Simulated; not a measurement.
# Er2S4, LDA: a self-consistent calculation at fixed positions

Program: an electronic-structure code (development build), plane waves with its own PAW datasets. The cell is a known structure type with other elements put in, at an estimated volume. It was generated, and needn't be a real material.

## Input

Lengths are in Å, energies in eV and positions fractional. Keys for the starting density, mixing and convergence are left out.

```yaml
crystal:
  lattice:
    - [0.0, 3.895453, 3.895453]
    - [3.895453, 0.0, 3.895453]
    - [3.895453, 3.895453, 0.0]
  atoms:
    - { symbol: Er, position: [0.0, 0.0, 0.0] }
    - { symbol: Er, position: [0.25, 0.25, 0.25] }
    - { symbol: S, position: [0.625, 0.625, 0.625] }
    - { symbol: S, position: [0.125, 0.625, 0.625] }
    - { symbol: S, position: [0.625, 0.625, 0.125] }
    - { symbol: S, position: [0.625, 0.125, 0.625] }
kpoints:
  mp_grid: { grid: [4, 4, 4], shift: [0.0, 0.0, 0.0] }
magnetization:
  spin_polarized: false
scf:
  occupations: { method: fermi_dirac, width: 0.0424 }
  lower_state_search: "off"
hamiltonian:
  pseudopotentials: { kind: paw }
  xc: lda
basis:
  ecutwfc: 420
```

## Result

- Free energy: -27204.1147 eV per cell, -4534.0191 eV per atom (its zero depends on the PAW datasets)
- Energy extrapolated to zero smearing: -27203.9558 eV per cell
- Valence electrons: 68
- k-points at the start of the run: 8
- Spin: not polarised

Electrons near each atom are the smooth valence density's integral over a sphere (radii in Å: Er 1.40, S 1.32). The spheres may overlap, only waves up to 11 Å⁻¹ are summed, and the values aren't ionic charges.

| Atom | Electrons |
|---|---|
| Er 1 | 20.00 |
| Er 2 | 20.00 |
| S 3 | 5.16 |
| S 4 | 5.16 |
| S 5 | 5.16 |
| S 6 | 5.16 |

Long-wave Fourier components of the smooth valence density, as its integral over the cell times exp(-iG·r), in electrons:

| h k l | d, Å | Re | Im |
|---|---|---|---|
| 1 1 1 | 4.498 | 11.9 | 11.9 |
| 0 0 1 | 4.498 | 11.9 | -11.9 |
| 0 1 0 | 4.498 | 11.9 | -11.9 |
| 1 0 0 | 4.498 | 11.9 | -11.9 |
| 0 1 -1 | 2.755 | 27.4 | 0.00 |
| 1 0 -1 | 2.755 | 27.4 | 0.00 |
| 1 1 2 | 2.755 | 27.4 | 0.00 |
| 1 2 1 | 2.755 | 27.4 | 0.00 |
| 1 -1 0 | 2.755 | 27.4 | 0.00 |
| 2 1 1 | 2.755 | 27.4 | 0.00 |
| 0 1 2 | 2.349 | 14.3 | 14.3 |
| 0 2 1 | 2.349 | 14.3 | 14.3 |
| 1 0 2 | 2.349 | 14.3 | 14.3 |
| 1 1 -1 | 2.349 | 14.3 | -14.3 |

This state isn't known to be the ground state.
